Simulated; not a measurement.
# PdCoF6, r2SCAN +U: a self-consistent calculation at fixed positions

Program: an electronic-structure code (development build), plane waves with its own PAW datasets. The cell is a known structure type with other elements put in, then strained and with its atoms displaced. It was generated, and needn't be a real material.

## Input

Lengths are in Å, energies in eV and positions fractional. Keys for the starting density, mixing and convergence are left out.

```yaml
crystal:
  lattice:
    - [4.906668, 0.082063, 0.004835]
    - [-2.382266, 4.209894, -0.046317]
    - [-0.042928, -2.880616, 4.563476]
  atoms:
    - { symbol: Pd, position: [0.946173, 0.992525, 0.98212] }
    - { symbol: Co, position: [0.526144, 0.987846, 0.482391] }
    - { symbol: F, position: [0.228175, 0.866056, 0.748676] }
    - { symbol: F, position: [0.887613, 0.135162, 0.745883] }
    - { symbol: F, position: [0.701452, 0.529472, 0.771539] }
    - { symbol: F, position: [0.844906, 0.162086, 0.305977] }
    - { symbol: F, position: [0.083193, 0.866858, 0.273176] }
    - { symbol: F, position: [0.346315, 0.454721, 0.25228] }
kpoints:
  mp_grid: { grid: [5, 5, 4], shift: [0.0, 0.5, 0.5] }
magnetization:
  spin_polarized: true
scf:
  occupations: { method: fermi_dirac }
hamiltonian:
  pseudopotentials: { kind: paw }
  xc: r2scan
  hubbard: { projectors: atomic, sites: [{ species: Co, l: d, u_eff: 6.36 }] }
basis:
  ecutwfc: 500
```

## Result

- Free energy: -16967.3410 eV per cell, -2120.9176 eV per atom (its zero depends on the PAW datasets)
- Energy extrapolated to zero smearing: -16967.3408 eV per cell
- Valence electrons: 77
- k-points at the start of the run: 50
- Spin: collinear
- Total spin moment of the cell: about 3.0 μB

Electrons near each atom are the smooth valence density's integral over a sphere (radii in Å: Pd 1.40, Co 1.39, F 0.96). The spheres may overlap, only waves up to 11 Å⁻¹ are summed, and the values aren't ionic charges. The spin moments are the program's own, from other spheres that don't overlap.

| Atom | Electrons | Spin moment, μB |
|---|---|---|
| Pd 1 | 19.15 | 0.03 |
| Co 2 | 16.75 | 2.57 |
| F 3 | 6.71 | 0.01 |
| F 4 | 6.85 | 0.02 |
| F 5 | 6.97 | 0.00 |
| F 6 | 6.88 | 0.02 |
| F 7 | 6.69 | 0.01 |
| F 8 | 6.79 | 0.02 |

Eigenvalues of the Hubbard occupation matrices (spin up; spin down):

- Co 2 3d: 0.99 0.99 1.00 1.00 1.00; 0.04 0.12 0.13 0.98 1.00

Long-wave Fourier components of the smooth valence density, as its integral over the cell times exp(-iG·r), in electrons:

| h k l | d, Å | Re | Im |
|---|---|---|---|
| 0 0 1 | 4.534 | -2.65 | 0.34 |
| 1 0 0 | 4.099 | 8.06 | 7.36 |
| 0 1 -1 | 4.079 | 0.32 | -0.03 |
| 1 -1 0 | 3.988 | 1.99 | 6.55 |
| 1 0 -1 | 3.655 | 29.9 | 0.08 |
| 1 -1 1 | 3.585 | 32.6 | -3.20 |
| 0 1 0 | 3.570 | 29.2 | 0.41 |
| 0 1 -2 | 2.682 | 18.0 | -4.34 |
| 1 0 1 | 2.659 | 13.1 | 2.37 |
| 1 -1 -1 | 2.624 | 15.8 | 0.06 |
| 1 1 -1 | 2.489 | 3.70 | 0.82 |
| 2 -1 0 | 2.452 | 8.19 | 2.31 |
| 1 -2 1 | 2.418 | 9.54 | 2.14 |
| 1 0 -2 | 2.309 | -4.16 | 3.29 |

This state isn't known to be the ground state.
